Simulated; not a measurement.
# Cd2Ge2Li4S8, a composed functional: a self-consistent calculation at fixed positions

Program: an electronic-structure code (development build), plane waves with its own PAW datasets. The cell is strained, with displaced atoms. It was generated, and needn't be a real material.

## Input

Lengths are in Å, energies in eV and positions fractional. Keys for the starting density, mixing and convergence are left out.

```yaml
crystal:
  lattice:
    - [7.687519, 0.04961, 0.040808]
    - [0.043919, 6.798307, -0.043888]
    - [0.03359, -0.040806, 6.416741]
  atoms:
    - { symbol: Cd, position: [0.978758, 0.822234, 0.346709] }
    - { symbol: Cd, position: [0.510281, 0.138788, 0.839633] }
    - { symbol: Ge, position: [0.548675, 0.815965, 0.388492] }
    - { symbol: Ge, position: [0.027383, 0.160667, 0.878717] }
    - { symbol: Li, position: [0.751729, 0.681568, 0.84297] }
    - { symbol: Li, position: [0.711994, 0.371035, 0.364537] }
    - { symbol: Li, position: [0.222106, 0.655321, 0.8628] }
    - { symbol: Li, position: [0.256394, 0.342943, 0.38867] }
    - { symbol: S, position: [0.017361, 0.897604, 0.755482] }
    - { symbol: S, position: [0.460885, 0.122339, 0.264444] }
    - { symbol: S, position: [0.732996, 0.702364, 0.256298] }
    - { symbol: S, position: [0.773929, 0.312706, 0.706196] }
    - { symbol: S, position: [0.294901, 0.602405, 0.242887] }
    - { symbol: S, position: [0.226097, 0.332702, 0.733159] }
    - { symbol: S, position: [0.47121, 0.794376, 0.727342] }
    - { symbol: S, position: [0.981431, 0.208265, 0.21404] }
kpoints:
  mp_grid: { grid: [3, 3, 3], shift: [0.5, 0.0, 0.0] }
magnetization:
  spin_polarized: false
scf:
  occupations: { method: methfessel_paxton, width: 0.1245 }
  lower_state_search: "off"
hamiltonian:
  pseudopotentials: { kind: paw }
  xc:
    exchange: { pbe: { weight: 1.0, kappa: 1.125, mu: 0.1052 } }
    correlation: lyp
basis:
  ecutwfc: 420
```

## Result

- Free energy: -32647.9464 eV per cell, -2040.4967 eV per atom (its zero depends on the PAW datasets)
- Energy extrapolated to zero smearing: -32647.9464 eV per cell
- Valence electrons: 128
- k-points at the start of the run: 14
- Spin: not polarised

Electrons near each atom are the smooth valence density's integral over a sphere (radii in Å: Cd 1.40, Ge 1.40, Li 1.40, S 1.32). The spheres may overlap, only waves up to 11 Å⁻¹ are summed, and the values aren't ionic charges.

| Atom | Electrons |
|---|---|
| Cd 1 | 18.84 |
| Cd 2 | 18.73 |
| Ge 3 | 13.74 |
| Ge 4 | 13.70 |
| Li 5 | 2.64 |
| Li 6 | 2.88 |
| Li 7 | 3.00 |
| Li 8 | 3.50 |
| S 9 | 5.66 |
| S 10 | 5.28 |
| S 11 | 6.13 |
| S 12 | 5.32 |
| S 13 | 5.24 |
| S 14 | 5.47 |
| S 15 | 5.39 |
| S 16 | 5.33 |

Long-wave Fourier components of the smooth valence density, as the integral over the cell of the density times exp(-iG·r), in electrons:

| h k l | d, Å | Re | Im |
|---|---|---|---|
| 1 0 0 | 7.687 | -0.32 | 3.09 |
| 0 1 0 | 6.798 | 26.2 | 1.77 |
| 0 0 1 | 6.416 | -3.52 | 1.41 |
| 1 1 0 | 5.125 | -7.93 | 6.98 |
| 1 -1 0 | 5.059 | 6.41 | 0.20 |
| 1 0 1 | 4.952 | 6.42 | -14.4 |
| 1 0 -1 | 4.900 | -4.45 | 3.26 |
| 0 1 -1 | 4.696 | -27.8 | -31.2 |
| 0 1 1 | 4.636 | 34.9 | -19.3 |
| 1 1 -1 | 4.010 | -3.04 | -2.13 |
| 1 -1 1 | 4.005 | -3.36 | -10.8 |
| 1 1 1 | 3.999 | 5.90 | -2.45 |
| 1 -1 -1 | 3.941 | -5.05 | 11.1 |
| 2 0 0 | 3.843 | 40.8 | -4.95 |

This state isn't known to be the ground state.
